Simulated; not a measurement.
# Pt4Ga8, a composed functional: a self-consistent calculation at fixed positions

Program: an electronic-structure code (development build), plane waves with its own PAW datasets. The cell is a known structure type with other elements put in, at an estimated volume. It was generated, and needn't be a real material.

## Input

Lengths are in Å, energies in eV and positions fractional. Keys for the starting density, mixing and convergence are left out.

```yaml
crystal:
  lattice:
    - [5.754123, 0.0, 0.0]
    - [0.0, 5.754123, 0.0]
    - [0.0, 0.0, 5.754123]
  atoms:
    - { symbol: Pt, position: [0.0, 0.0, 0.0] }
    - { symbol: Pt, position: [0.5, 0.0, 0.5] }
    - { symbol: Pt, position: [0.5, 0.5, 0.0] }
    - { symbol: Pt, position: [0.0, 0.5, 0.5] }
    - { symbol: Ga, position: [0.385, 0.385, 0.385] }
    - { symbol: Ga, position: [0.115, 0.615, 0.885] }
    - { symbol: Ga, position: [0.885, 0.115, 0.615] }
    - { symbol: Ga, position: [0.615, 0.885, 0.115] }
    - { symbol: Ga, position: [0.615, 0.615, 0.615] }
    - { symbol: Ga, position: [0.885, 0.385, 0.115] }
    - { symbol: Ga, position: [0.115, 0.885, 0.385] }
    - { symbol: Ga, position: [0.385, 0.115, 0.885] }
kpoints:
  mp_grid: { grid: [3, 3, 3], shift: [0.5, 0.5, 0.5] }
magnetization:
  spin_polarized: false
scf:
  occupations: { method: methfessel_paxton, width: 0.1479 }
  lower_state_search: "off"
hamiltonian:
  pseudopotentials: { kind: paw }
  xc: { exchange: pbe, correlation: pbe }
basis:
  ecutwfc: 420
```

## Result

- Free energy: -80356.4373 eV per cell, -6696.3698 eV per atom (its zero depends on the PAW datasets)
- Energy extrapolated to zero smearing: -80356.4305 eV per cell
- Valence electrons: 176
- k-points at the start of the run: 4
- Spin: not polarised

Electrons near each atom are the smooth valence density's integral over a sphere (radii in Å: Pt 1.40, Ga 1.40). The spheres may overlap, only waves up to 11 Å⁻¹ are summed, and the values aren't ionic charges.

| Atom | Electrons |
|---|---|
| Pt 1 | 17.43 |
| Pt 2 | 17.43 |
| Pt 3 | 17.43 |
| Pt 4 | 17.43 |
| Ga 5 | 12.54 |
| Ga 6 | 12.54 |
| Ga 7 | 12.54 |
| Ga 8 | 12.54 |
| Ga 9 | 12.54 |
| Ga 10 | 12.54 |
| Ga 11 | 12.54 |
| Ga 12 | 12.54 |

Long-wave Fourier components of the smooth valence density, as its integral over the cell times exp(-iG·r), in electrons:

| h k l | d, Å | Re | Im |
|---|---|---|---|
| 1 1 1 | 3.322 | 15.2 | 0.00 |
| 1 1 -1 | 3.322 | 15.2 | 0.00 |
| 1 -1 1 | 3.322 | 15.2 | 0.00 |
| 1 -1 -1 | 3.322 | 15.2 | 0.00 |
| 0 0 2 | 2.877 | 50.8 | 0.00 |
| 0 2 0 | 2.877 | 50.8 | 0.00 |
| 2 0 0 | 2.877 | 50.8 | 0.00 |
| 0 2 1 | 2.573 | 43.3 | 0.00 |
| 0 2 -1 | 2.573 | -43.3 | 0.00 |
| 1 0 2 | 2.573 | 43.3 | 0.00 |
| 1 0 -2 | 2.573 | -43.3 | 0.00 |
| 2 1 0 | 2.573 | 43.3 | 0.00 |
| 2 -1 0 | 2.573 | -43.3 | 0.00 |
| 1 1 2 | 2.349 | -30.7 | 0.00 |

This state isn't known to be the ground state.
